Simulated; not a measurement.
# S2GdRb, LDA with spin-orbit coupling: a self-consistent calculation at fixed positions

Program: an electronic-structure code (development build), plane waves with its own PAW datasets. The cell is a known structure type with other elements put in, then strained and with its atoms displaced. It was generated, and needn't be a real material.

## Input

Lengths are in Å, energies in eV and positions fractional. Keys for the starting density, mixing and convergence are left out.

```yaml
crystal:
  lattice:
    - [4.264347, 0.030653, 0.026852]
    - [-2.105628, 3.491101, 0.005435]
    - [-2.073403, 1.193973, 7.613439]
  atoms:
    - { symbol: S, position: [0.235117, 0.7373, 0.696055] }
    - { symbol: S, position: [0.800427, 0.266531, 0.274167] }
    - { symbol: Gd, position: [0.471576, 0.467577, 0.517438], spin: 7, spin_axis: [-0.2172, 0.90796, -0.35838] }
    - { symbol: Rb, position: [0.894093, 0.966914, 0.983128] }
kpoints:
  mp_grid: { grid: [5, 5, 3], shift: [0.5, 0.5, 0.5] }
magnetization:
  noncollinear: true
  spin_orbit: true
scf:
  occupations: { method: cold, width: 0.1563 }
hamiltonian:
  pseudopotentials: { kind: paw_fr }
  xc: lda
basis:
  ecutwfc: 420
```

## Result

- Free energy: -14053.8026 eV per cell, -3513.4506 eV per atom (its zero depends on the PAW datasets)
- Energy extrapolated to zero smearing: -14053.8026 eV per cell
- Valence electrons: 39
- k-points at the start of the run: 75
- Spin: spinor wavefunctions
- Total spin moment of the cell: about (0.7, 5.7, -3.8) μB

Electrons near each atom are the smooth valence density's integral over a sphere (radii in Å: S 1.32, Gd 1.40, Rb 1.40). The spheres may overlap, only waves up to 11 Å⁻¹ are summed, and the values aren't ionic charges. The spin moments are the program's own, under a smooth weight round each atom that overlaps its neighbours', so an atom can show some of a neighbour's spin and they needn't add up to the total.

| Atom | Electrons | Spin moment (x, y, z), μB |
|---|---|---|
| S 1 | 5.38 | 0.00, 0.01, -0.01 |
| S 2 | 5.22 | 0.00, 0.00, 0.00 |
| Gd 3 | 15.62 | 0.68, 5.44, -3.64 |
| Rb 4 | 7.49 | 0.00, 0.00, 0.00 |

Long-wave Fourier components of the smooth valence density, as its integral over the cell times exp(-iG·r), in electrons:

| h k l | d, Å | Re | Im |
|---|---|---|---|
| 0 0 1 | 7.620 | -10.9 | 2.23 |
| 0 0 2 | 3.810 | 10.8 | -2.77 |
| 1 0 0 | 3.630 | -6.24 | 0.86 |
| 1 -1 -1 | 3.572 | -6.07 | 0.59 |
| 1 0 -1 | 3.475 | 8.79 | 7.32 |
| 0 1 0 | 3.460 | -7.10 | -1.30 |
| 1 -1 0 | 3.456 | 9.41 | 2.57 |
| 0 1 1 | 3.362 | 9.85 | 2.06 |
| 1 0 1 | 3.110 | 18.9 | 3.69 |
| 1 -1 -2 | 3.050 | 19.4 | 1.58 |
| 0 1 -1 | 2.974 | 19.1 | 3.03 |
| 1 -1 1 | 2.845 | -4.86 | 3.37 |
| 1 0 -2 | 2.838 | -4.31 | -2.57 |
| 0 1 2 | 2.796 | -3.81 | 2.13 |

This state isn't known to be the ground state.
